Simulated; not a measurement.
# Tl, revPBE: a self-consistent calculation at fixed positions

Program: an electronic-structure code (development build), plane waves with its own PAW datasets. The system is an isolated atom, molecule or cluster in a periodic box.

## Input

Lengths are in Å, energies in eV and positions fractional. Keys for the starting density, mixing and convergence are left out.

```yaml
crystal:
  lattice:
    - [8.616644, 0.0, 0.0]
    - [0.0, 10.615871, 0.0]
    - [0.0, 0.0, 11.923089]
  atoms:
    - { symbol: Tl, position: [0.720074, 0.401468, 0.267318] }
kpoints:
  mp_grid: { grid: [1, 1, 1], shift: [0.0, 0.0, 0.0] }
magnetization:
  spin_polarized: false
scf:
  occupations: { method: cold, width: 0.0197 }
  lower_state_search: "off"
hamiltonian:
  pseudopotentials: { kind: paw }
  xc: revpbe
basis:
  ecutwfc: 420
```

## Result

- Free energy: -11452.9140 eV per cell, -11452.9140 eV per atom (its zero depends on the PAW datasets)
- Energy extrapolated to zero smearing: -11452.9100 eV per cell
- Valence electrons: 13
- k-points at the start of the run: 1
- Spin: not polarised

Electrons near each atom are the smooth valence density's integral over a sphere (radii in Å: Tl 1.40). The spheres may overlap, only waves up to 11 Å⁻¹ are summed, and the values aren't ionic charges.

| Atom | Electrons |
|---|---|
| Tl 1 | 11.14 |

Long-wave Fourier components of the smooth valence density, as its integral over the cell times exp(-iG·r), in electrons:

| h k l | d, Å | Re | Im |
|---|---|---|---|
| 0 0 1 | 11.923 | -1.33 | -12.2 |
| 0 1 0 | 10.616 | -9.90 | -7.06 |
| 1 0 0 | 8.617 | -2.23 | 11.7 |
| 0 1 1 | 7.929 | -5.64 | 10.1 |
| 0 1 -1 | 7.929 | 7.68 | -8.62 |
| 1 0 1 | 6.984 | 11.3 | 0.90 |
| 1 0 -1 | 6.984 | -10.8 | -3.32 |
| 1 1 0 | 6.690 | 8.10 | -7.75 |
| 1 -1 0 | 6.690 | -4.68 | -10.2 |
| 0 0 2 | 5.962 | -10.4 | 2.29 |
| 1 1 1 | 5.835 | -8.19 | -6.88 |
| 1 1 -1 | 5.835 | 6.51 | 8.48 |
| 1 -1 1 | 5.835 | -9.17 | 5.50 |
| 1 -1 -1 | 5.835 | 10.1 | -3.39 |

This state isn't known to be the ground state.
